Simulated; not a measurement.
# Al7As8, r2SCAN: a self-consistent calculation at fixed positions

Program: an electronic-structure code (development build), plane waves with its own PAW datasets. The cell is a crystal's, with a point defect. It was generated, and needn't be a real material.

## Input

Lengths are in Å, energies in eV and positions fractional. Keys for the starting density, mixing and convergence are left out.

```yaml
crystal:
  lattice:
    - [0.0, 5.62678371, 5.62678371]
    - [5.62678371, 0.0, 5.62678371]
    - [5.62678371, 5.62678371, 0.0]
  atoms:
    - { symbol: Al, position: [0.0, 0.0, 0.5] }
    - { symbol: Al, position: [0.0, 0.5, 0.0] }
    - { symbol: Al, position: [0.0, 0.5, 0.5] }
    - { symbol: Al, position: [0.5, 0.0, 0.0] }
    - { symbol: Al, position: [0.5, 0.0, 0.5] }
    - { symbol: Al, position: [0.5, 0.5, 0.0] }
    - { symbol: Al, position: [0.5, 0.5, 0.5] }
    - { symbol: As, position: [0.128645851, 0.128645851, 0.128645851], spin: 0.75 }
    - { symbol: As, position: [0.128645851, 0.128645851, 0.614062446], spin: 0.75 }
    - { symbol: As, position: [0.128645851, 0.614062446, 0.128645851], spin: 0.75 }
    - { symbol: As, position: [0.125, 0.625, 0.625] }
    - { symbol: As, position: [0.614062446, 0.128645851, 0.128645851], spin: 0.75 }
    - { symbol: As, position: [0.625, 0.125, 0.625] }
    - { symbol: As, position: [0.625, 0.625, 0.125] }
    - { symbol: As, position: [0.625, 0.625, 0.625] }
kpoints:
  mp_grid: { grid: [3, 3, 3], shift: [0.0, 0.0, 0.0] }
magnetization:
  spin_polarized: true
scf:
  occupations: { method: fermi_dirac, width: 0.0564 }
hamiltonian:
  pseudopotentials: { kind: paw }
  xc: r2scan
basis:
  ecutwfc: 500
```

## Result

- Free energy: -42705.2308 eV per cell, -2847.0154 eV per atom (its zero depends on the PAW datasets)
- Energy extrapolated to zero smearing: -42705.2114 eV per cell
- Valence electrons: 141
- k-points at the start of the run: 4
- Spin: collinear, with every site's spin moment under 0.01 μB

Electrons near each atom are the smooth valence density's integral over a sphere (radii in Å: Al 1.40, As 1.40). The spheres may overlap, only waves up to 11 Å⁻¹ are summed, and the values aren't ionic charges.

| Atom | Electrons |
|---|---|
| Al 1 | 2.26 |
| Al 2 | 2.26 |
| Al 3 | 2.26 |
| Al 4 | 2.26 |
| Al 5 | 2.26 |
| Al 6 | 2.26 |
| Al 7 | 2.22 |
| As 8 | 14.15 |
| As 9 | 14.15 |
| As 10 | 14.15 |
| As 11 | 14.38 |
| As 12 | 14.15 |
| As 13 | 14.38 |
| As 14 | 14.38 |
| As 15 | 14.38 |

Long-wave Fourier components of the smooth valence density, as its integral over the cell times exp(-iG·r), in electrons:

| h k l | d, Å | Re | Im |
|---|---|---|---|
| 0 1 0 | 6.497 | -3.35 | -1.33 |
| 1 0 0 | 6.497 | -3.35 | -1.33 |
| 1 1 1 | 6.497 | -3.35 | 1.33 |
| 0 0 1 | 6.497 | -3.35 | -1.33 |
| 0 1 1 | 5.627 | -4.23 | 0.00 |
| 1 0 1 | 5.627 | -4.23 | 0.00 |
| 1 1 0 | 5.627 | -4.23 | 0.00 |
| 0 1 -1 | 3.979 | -0.94 | 0.00 |
| 1 0 -1 | 3.979 | -0.94 | 0.00 |
| 1 1 2 | 3.979 | -0.94 | 0.00 |
| 1 2 1 | 3.979 | -0.94 | 0.00 |
| 1 -1 0 | 3.979 | -0.94 | 0.00 |
| 2 1 1 | 3.979 | -0.94 | 0.00 |
| 1 2 2 | 3.393 | -0.91 | -0.56 |

This state isn't known to be the ground state.
